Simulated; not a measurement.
# Pt6Si2Pb4, PBE: a self-consistent calculation at fixed positions

Program: an electronic-structure code (development build), plane waves with its own PAW datasets. The cell is a crystal's, with a point defect. It was generated, and needn't be a real material.

## Input

Lengths are in Å, energies in eV and positions fractional. Keys for the starting density, mixing and convergence are left out.

```yaml
crystal:
  lattice:
    - [5.954008, 3.457133, 0.009412]
    - [5.97894, -3.500219, -0.007306]
    - [-0.001032, -0.014152, -5.848455]
  atoms:
    - { symbol: Pt, position: [0.957793, 0.043146, 0.99119] }
    - { symbol: Pt, position: [0.057306, 0.940194, 0.493732] }
    - { symbol: Si, position: [0.672008, 0.971123, 0.712728] }
    - { symbol: Pb, position: [0.360323, 0.011682, 0.228629] }
    - { symbol: Pb, position: [0.008432, 0.318342, 0.723785] }
    - { symbol: Pb, position: [0.982439, 0.649509, 0.223793] }
    - { symbol: Si, position: [0.273202, 0.729993, 0.769799] }
    - { symbol: Pb, position: [0.719807, 0.277878, 0.293941] }
    - { symbol: Pt, position: [0.443756, 0.303534, 0.993719] }
    - { symbol: Pt, position: [0.558737, 0.694774, 0.499454] }
    - { symbol: Pt, position: [0.651727, 0.582294, 0.022966] }
    - { symbol: Pt, position: [0.316227, 0.415964, 0.513623] }
kpoints:
  mp_grid: { grid: [3, 3, 3], shift: [0.0, 0.5, 0.5] }
magnetization:
  spin_polarized: false
scf:
  occupations: { method: fermi_dirac }
  lower_state_search: "off"
hamiltonian:
  pseudopotentials: { kind: paw }
  xc: pbe
basis:
  ecutwfc: 420
```

## Result

- Free energy: -124035.0732 eV per cell, -10336.2561 eV per atom (its zero depends on the PAW datasets)
- Energy extrapolated to zero smearing: -124034.9716 eV per cell
- Valence electrons: 172
- k-points at the start of the run: 14
- Spin: not polarised

Electrons near each atom are the smooth valence density's integral over a sphere (radii in Å: Pt 1.40, Si 1.40, Pb 1.40). The spheres may overlap, only waves up to 11 Å⁻¹ are summed, and the values aren't ionic charges.

| Atom | Electrons |
|---|---|
| Pt 1 | 17.18 |
| Pt 2 | 17.24 |
| Si 3 | 2.92 |
| Pb 4 | 12.18 |
| Pb 5 | 12.11 |
| Pb 6 | 12.08 |
| Si 7 | 3.77 |
| Pb 8 | 12.60 |
| Pt 9 | 16.99 |
| Pt 10 | 17.08 |
| Pt 11 | 17.05 |
| Pt 12 | 16.98 |

Long-wave Fourier components of the smooth valence density, as its integral over the cell times exp(-iG·r), in electrons:

| h k l | d, Å | Re | Im |
|---|---|---|---|
| 0 1 0 | 6.029 | -7.74 | -8.80 |
| 1 0 0 | 5.992 | -3.23 | 0.05 |
| 1 1 0 | 5.966 | 22.0 | -7.61 |
| 0 0 1 | 5.848 | -2.01 | -17.1 |
| 0 1 1 | 4.206 | 8.44 | -19.5 |
| 1 0 -1 | 4.194 | -8.30 | 11.1 |
| 0 1 -1 | 4.189 | -5.19 | -11.6 |
| 1 1 -1 | 4.177 | -4.06 | 1.25 |
| 1 0 1 | 4.176 | 3.92 | 25.6 |
| 1 1 1 | 4.176 | 3.21 | 1.29 |
| 1 -1 0 | 3.479 | 34.2 | -7.93 |
| 1 2 0 | 3.464 | 42.7 | -10.6 |
| 2 1 0 | 3.442 | 38.9 | 15.6 |
| 0 2 0 | 3.015 | 4.41 | 1.83 |

This state isn't known to be the ground state.
